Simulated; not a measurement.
# UO2F2, PBE: a self-consistent calculation at fixed positions

Program: an electronic-structure code (development build), plane waves with its own PAW datasets. The cell matches entry 9009152 of the Crystallography Open Database, at 1.000 times its volume per atom.

## Input

Lengths are in Å, energies in eV and positions fractional. Keys for the starting density, mixing and convergence are left out.

```yaml
crystal:
  lattice:
    - [2.103, 1.21417, 5.23067]
    - [-2.103, 1.21417, 5.23067]
    - [0.0, -2.42834, 5.23067]
  atoms:
    - { symbol: U, position: [0.0, 0.0, 0.0] }
    - { symbol: O, position: [0.122, 0.122, 0.122] }
    - { symbol: O, position: [0.878, 0.878, 0.878] }
    - { symbol: F, position: [0.294, 0.294, 0.294] }
    - { symbol: F, position: [0.706, 0.706, 0.706] }
kpoints:
  mp_grid: { grid: [5, 5, 5], shift: [0.5, 0.5, 0.5] }
magnetization:
  spin_polarized: false
scf:
  occupations: { method: fermi_dirac }
  lower_state_search: "off"
hamiltonian:
  pseudopotentials: { kind: paw }
  xc: pbe
basis:
  ecutwfc: 420
```

## Result

- Free energy: -16846.2596 eV per cell, -3369.2519 eV per atom (its zero depends on the PAW datasets)
- Energy extrapolated to zero smearing: -16846.2588 eV per cell
- Valence electrons: 40
- k-points at the start of the run: 19
- Spin: not polarised

Electrons near each atom are the smooth valence density's integral over a sphere (radii in Å: U 1.40, O 0.95, F 0.96). The spheres may overlap, only waves up to 11 Å⁻¹ are summed, and the values aren't ionic charges.

| Atom | Electrons |
|---|---|
| U 1 | 11.31 |
| O 2 | 5.60 |
| O 3 | 5.60 |
| F 4 | 6.68 |
| F 5 | 6.68 |

Long-wave Fourier components of the smooth valence density, as the integral over the cell of the density times exp(-iG·r), in electrons:

| h k l | d, Å | Re | Im |
|---|---|---|---|
| 1 1 1 | 5.231 | 11.7 | 0.00 |
| 1 0 0 | 3.548 | 10.7 | 0.00 |
| 0 0 1 | 3.548 | 10.7 | 0.00 |
| 0 1 0 | 3.548 | 10.7 | 0.00 |
| 1 0 1 | 3.304 | -3.10 | 0.00 |
| 0 1 1 | 3.304 | -3.10 | 0.00 |
| 1 1 0 | 3.304 | -3.10 | 0.00 |
| 2 1 1 | 2.669 | 0.84 | 0.00 |
| 1 1 2 | 2.669 | 0.84 | 0.00 |
| 1 2 1 | 2.669 | 0.84 | 0.00 |
| 2 2 2 | 2.615 | 3.89 | 0.00 |
| 2 1 2 | 2.378 | -11.7 | 0.00 |
| 1 2 2 | 2.378 | -11.7 | 0.00 |
| 2 2 1 | 2.378 | -11.7 | 0.00 |

This state isn't known to be the ground state.
